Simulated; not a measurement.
# Sn7GeNb4, r2SCAN: a self-consistent calculation at fixed positions

Program: an electronic-structure code (development build), plane waves with its own PAW datasets. The cell is a crystal's, with a point defect. It was generated, and needn't be a real material.

## Input

Lengths are in Å, energies in eV and positions fractional. Keys for the starting density, mixing and convergence are left out.

```yaml
crystal:
  lattice:
    - [-0.021942, 5.72664, 0.037146]
    - [0.024921, -2.800213, 9.49186]
    - [4.884614, 2.844065, 0.025778]
  atoms:
    - { symbol: Sn, position: [0.796692, 0.008424, 0.358627] }
    - { symbol: Sn, position: [0.152633, 0.994582, 0.614623] }
    - { symbol: Ge, position: [0.444148, 0.500119, 0.147826] }
    - { symbol: Sn, position: [0.077701, 0.504237, 0.836845] }
    - { symbol: Nb, position: [0.109652, 0.26323, 0.014925] }
    - { symbol: Nb, position: [0.873535, 0.730031, 0.011334] }
    - { symbol: Nb, position: [0.145037, 0.241635, 0.522475] }
    - { symbol: Nb, position: [0.381014, 0.775502, 0.511018] }
    - { symbol: Sn, position: [0.4112, 0.814974, 0.01181] }
    - { symbol: Sn, position: [0.586066, 0.168363, 0.014582] }
    - { symbol: Sn, position: [0.853025, 0.668976, 0.537186] }
    - { symbol: Sn, position: [0.688107, 0.324336, 0.460557] }
kpoints:
  mp_grid: { grid: [4, 2, 4], shift: [0.5, 0.5, 0.5] }
magnetization:
  spin_polarized: false
scf:
  occupations: { method: fermi_dirac }
  lower_state_search: "off"
hamiltonian:
  pseudopotentials: { kind: paw }
  xc: r2scan
basis:
  ecutwfc: 500
```

## Result

- Free energy: -64827.0876 eV per cell, -5402.2573 eV per atom (its zero depends on the PAW datasets)
- Energy extrapolated to zero smearing: -64826.9858 eV per cell
- Valence electrons: 164
- k-points at the start of the run: 16
- Spin: not polarised

Electrons near each atom are the smooth valence density's integral over a sphere (radii in Å: Sn 1.40, Ge 1.40, Nb 1.40). The spheres may overlap, only waves up to 11 Å⁻¹ are summed, and the values aren't ionic charges.

| Atom | Electrons |
|---|---|
| Sn 1 | 12.35 |
| Sn 2 | 12.43 |
| Ge 3 | 12.77 |
| Sn 4 | 12.36 |
| Nb 5 | 11.43 |
| Nb 6 | 11.43 |
| Nb 7 | 11.49 |
| Nb 8 | 11.48 |
| Sn 9 | 12.33 |
| Sn 10 | 12.31 |
| Sn 11 | 12.33 |
| Sn 12 | 12.38 |

Long-wave Fourier components of the smooth valence density, as its integral over the cell times exp(-iG·r), in electrons:

| h k l | d, Å | Re | Im |
|---|---|---|---|
| 0 1 0 | 9.510 | -0.89 | 0.26 |
| 0 0 1 | 4.896 | -1.85 | -2.89 |
| 1 0 0 | 4.811 | 5.19 | -2.68 |
| 1 -1 0 | 4.788 | 0.58 | 4.98 |
| 1 0 1 | 4.784 | 3.62 | 13.8 |
| 0 2 0 | 4.755 | -19.2 | -1.65 |
| 1 -1 1 | 4.754 | 3.65 | 1.19 |
| 0 1 1 | 4.358 | -16.9 | -0.54 |
| 0 1 -1 | 4.347 | -6.95 | 2.37 |
| 1 1 0 | 3.925 | -1.96 | -3.26 |
| 1 1 1 | 3.914 | -2.35 | -2.43 |
| 1 -2 0 | 3.888 | -8.13 | 6.51 |
| 1 -2 1 | 3.866 | -7.71 | -4.12 |
| 0 2 1 | 3.416 | -0.16 | -4.05 |

This state isn't known to be the ground state.
